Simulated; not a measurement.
# Hf4O4Se4, a composed functional: a self-consistent calculation at fixed positions

Program: an electronic-structure code (development build), plane waves with its own PAW datasets. The cell is a known structure type with other elements put in, then strained and with its atoms displaced. It was generated, and needn't be a real material.

## Input

Lengths are in Å, energies in eV and positions fractional. Keys for the starting density, mixing and convergence are left out.

```yaml
crystal:
  lattice:
    - [5.93964, -0.013262, -0.124621]
    - [-0.013262, 6.166245, -0.094758]
    - [-0.124621, -0.094758, 6.110527]
  atoms:
    - { symbol: Hf, position: [0.311818, 0.314031, 0.307883] }
    - { symbol: Hf, position: [0.189708, 0.695837, 0.800186] }
    - { symbol: Hf, position: [0.793874, 0.201306, 0.697851] }
    - { symbol: Hf, position: [0.691114, 0.802244, 0.195974] }
    - { symbol: O, position: [0.930535, 0.928883, 0.93037] }
    - { symbol: O, position: [0.574335, 0.068802, 0.431118] }
    - { symbol: O, position: [0.429106, 0.569563, 0.06758] }
    - { symbol: O, position: [0.071154, 0.434278, 0.578149] }
    - { symbol: Se, position: [0.566973, 0.574005, 0.575781] }
    - { symbol: Se, position: [0.923705, 0.431228, 0.079071] }
    - { symbol: Se, position: [0.070727, 0.927403, 0.422942] }
    - { symbol: Se, position: [0.425166, 0.077245, 0.919648] }
kpoints:
  mp_grid: { grid: [3, 3, 3], shift: [0.0, 0.0, 0.0] }
magnetization:
  spin_polarized: false
scf:
  occupations: { method: tetrahedron }
  lower_state_search: "off"
hamiltonian:
  pseudopotentials: { kind: paw }
  xc: { exchange: r2scan, correlation: pbesol }
basis:
  ecutwfc: 500
```

## Result

- Free energy: -87214.5541 eV per cell, -7267.8795 eV per atom (its zero depends on the PAW datasets)
- Valence electrons: 192
- k-points at the start of the run: 14
- Spin: not polarised

Electrons near each atom are the smooth valence density's integral over a sphere (radii in Å: Hf 1.40, O 0.95, Se 1.40). The spheres may overlap, only waves up to 11 Å⁻¹ are summed, and the values aren't ionic charges.

| Atom | Electrons |
|---|---|
| Hf 1 | 23.59 |
| Hf 2 | 23.66 |
| Hf 3 | 23.63 |
| Hf 4 | 23.63 |
| O 5 | 5.65 |
| O 6 | 5.70 |
| O 7 | 5.69 |
| O 8 | 5.69 |
| Se 9 | 15.27 |
| Se 10 | 15.24 |
| Se 11 | 15.21 |
| Se 12 | 15.22 |

Long-wave Fourier components of the smooth valence density, as its integral over the cell times exp(-iG·r), in electrons:

| h k l | d, Å | Re | Im |
|---|---|---|---|
| 0 1 0 | 6.164 | -2.66 | 0.62 |
| 0 0 1 | 6.104 | -0.89 | 0.83 |
| 1 0 0 | 5.936 | -2.31 | 0.77 |
| 0 1 -1 | 4.406 | -0.67 | 12.4 |
| 1 0 -1 | 4.347 | 0.47 | -11.9 |
| 1 -1 0 | 4.287 | -0.94 | 11.3 |
| 0 1 1 | 4.272 | 1.69 | 13.8 |
| 1 1 0 | 4.264 | 1.39 | 16.3 |
| 1 0 1 | 4.170 | 1.68 | 13.8 |
| 1 1 -1 | 3.583 | -22.5 | -57.6 |
| 1 -1 -1 | 3.522 | -24.3 | 57.7 |
| 1 -1 1 | 3.495 | -19.6 | -59.2 |
| 1 1 1 | 3.415 | -23.7 | 53.0 |
| 0 2 0 | 3.082 | -14.9 | 1.36 |

This state isn't known to be the ground state.
